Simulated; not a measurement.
# P2BaCo2, r2SCAN: a self-consistent calculation at fixed positions

Program: an electronic-structure code (development build), plane waves with its own PAW datasets. The cell is a known structure type with other elements put in, at an estimated volume. It was generated, and needn't be a real material.

## Input

Lengths are in Å, energies in eV and positions fractional. Keys for the starting density, mixing and convergence are left out.

```yaml
crystal:
  lattice:
    - [0.0, 3.88712, 0.0]
    - [3.88712, 0.0, 0.0]
    - [1.94356, 1.94356, -5.947478]
  atoms:
    - { symbol: P, position: [0.3525, 0.3525, 0.295] }
    - { symbol: P, position: [0.6475, 0.6475, 0.705] }
    - { symbol: Ba, position: [0.0, 0.0, 0.0] }
    - { symbol: Co, position: [0.75, 0.25, 0.5] }
    - { symbol: Co, position: [0.25, 0.75, 0.5] }
kpoints:
  mp_grid: { grid: [5, 5, 3], shift: [0.0, 0.0, 0.0] }
magnetization:
  spin_polarized: false
scf:
  occupations: { method: fermi_dirac }
  lower_state_search: "off"
hamiltonian:
  pseudopotentials: { kind: paw }
  xc: r2scan
basis:
  ecutwfc: 500
```

## Result

- Free energy: -17749.6898 eV per cell, -3549.9380 eV per atom (its zero depends on the PAW datasets)
- Energy extrapolated to zero smearing: -17749.6092 eV per cell
- Valence electrons: 54
- k-points at the start of the run: 24
- Spin: not polarised

Electrons near each atom are the smooth valence density's integral over a sphere (radii in Å: P 1.39, Ba 1.40, Co 1.39). The spheres may overlap, only waves up to 11 Å⁻¹ are summed, and the values aren't ionic charges.

| Atom | Electrons |
|---|---|
| P 1 | 4.78 |
| P 2 | 4.78 |
| Ba 3 | 7.39 |
| Co 4 | 16.97 |
| Co 5 | 16.97 |

Long-wave Fourier components of the smooth valence density, as its integral over the cell times exp(-iG·r), in electrons:

| h k l | d, Å | Re | Im |
|---|---|---|---|
| 0 0 1 | 5.947 | -26.1 | 0.00 |
| 0 1 0 | 3.695 | 1.61 | 0.00 |
| 0 1 1 | 3.695 | 1.61 | 0.00 |
| 1 0 0 | 3.695 | 1.61 | 0.00 |
| 1 0 1 | 3.695 | 1.61 | 0.00 |
| 0 0 2 | 2.974 | 25.3 | 0.00 |
| 0 1 2 | 2.776 | 5.61 | 0.00 |
| 0 1 -1 | 2.776 | 5.61 | 0.00 |
| 1 0 2 | 2.776 | 5.61 | 0.00 |
| 1 0 -1 | 2.776 | 5.61 | 0.00 |
| 1 1 1 | 2.749 | -18.3 | 0.00 |
| 1 -1 0 | 2.749 | -18.3 | 0.00 |
| 1 1 0 | 2.495 | 24.4 | 0.00 |
| 1 1 2 | 2.495 | 24.4 | 0.00 |

This state isn't known to be the ground state.
